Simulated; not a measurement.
# Ni2TbP2, PBE: a self-consistent calculation at fixed positions

Program: an electronic-structure code (development build), plane waves with its own PAW datasets. The cell matches entry 1539029 of the Crystallography Open Database, at 1.007 times its volume per atom.

## Input

Lengths are in Å, energies in eV and positions fractional. Keys for the starting density, mixing and convergence are left out.

```yaml
crystal:
  lattice:
    - [0.0, 3.878072, 0.0]
    - [3.878072, 0.0, 0.0]
    - [1.939036, 1.939036, -4.691111]
  atoms:
    - { symbol: Ni, position: [0.75, 0.25, 0.5] }
    - { symbol: Ni, position: [0.25, 0.75, 0.5] }
    - { symbol: Tb, position: [0.0, 0.0, 0.0] }
    - { symbol: P, position: [0.376, 0.376, 0.248] }
    - { symbol: P, position: [0.624, 0.624, 0.752] }
kpoints:
  mp_grid: { grid: [5, 5, 4], shift: [0.0, 0.0, 0.5] }
magnetization:
  spin_polarized: false
scf:
  occupations: { method: fermi_dirac }
  lower_state_search: "off"
hamiltonian:
  pseudopotentials: { kind: paw }
  xc: pbe
basis:
  ecutwfc: 420
```

## Result

- Free energy: -23134.6641 eV per cell, -4626.9328 eV per atom (its zero depends on the PAW datasets)
- Energy extrapolated to zero smearing: -23134.2565 eV per cell
- Valence electrons: 65
- k-points at the start of the run: 30
- Spin: not polarised

Electrons near each atom are the smooth valence density's integral over a sphere (radii in Å: Ni 1.38, Tb 1.40, P 1.39). The spheres may overlap, only waves up to 11 Å⁻¹ are summed, and the values aren't ionic charges.

| Atom | Electrons |
|---|---|
| Ni 1 | 18.18 |
| Ni 2 | 18.18 |
| Tb 3 | 17.02 |
| P 4 | 5.01 |
| P 5 | 5.01 |

Long-wave Fourier components of the smooth valence density, as its integral over the cell times exp(-iG·r), in electrons:

| h k l | d, Å | Re | Im |
|---|---|---|---|
| 0 0 1 | 4.691 | -16.6 | 0.00 |
| 0 1 0 | 3.584 | 9.72 | 0.00 |
| 0 1 1 | 3.584 | 9.72 | 0.00 |
| 1 0 0 | 3.584 | 9.72 | 0.00 |
| 1 0 1 | 3.584 | 9.72 | 0.00 |
| 1 1 1 | 2.742 | -12.4 | 0.00 |
| 1 -1 0 | 2.742 | -12.4 | 0.00 |
| 0 1 2 | 2.434 | 11.0 | 0.00 |
| 0 1 -1 | 2.434 | 11.0 | 0.00 |
| 1 0 2 | 2.434 | 11.0 | 0.00 |
| 1 0 -1 | 2.434 | 11.0 | 0.00 |
| 1 1 0 | 2.367 | 33.2 | 0.00 |
| 1 1 2 | 2.367 | 33.2 | 0.00 |
| 1 -1 1 | 2.367 | 33.2 | 0.00 |

This state isn't known to be the ground state.
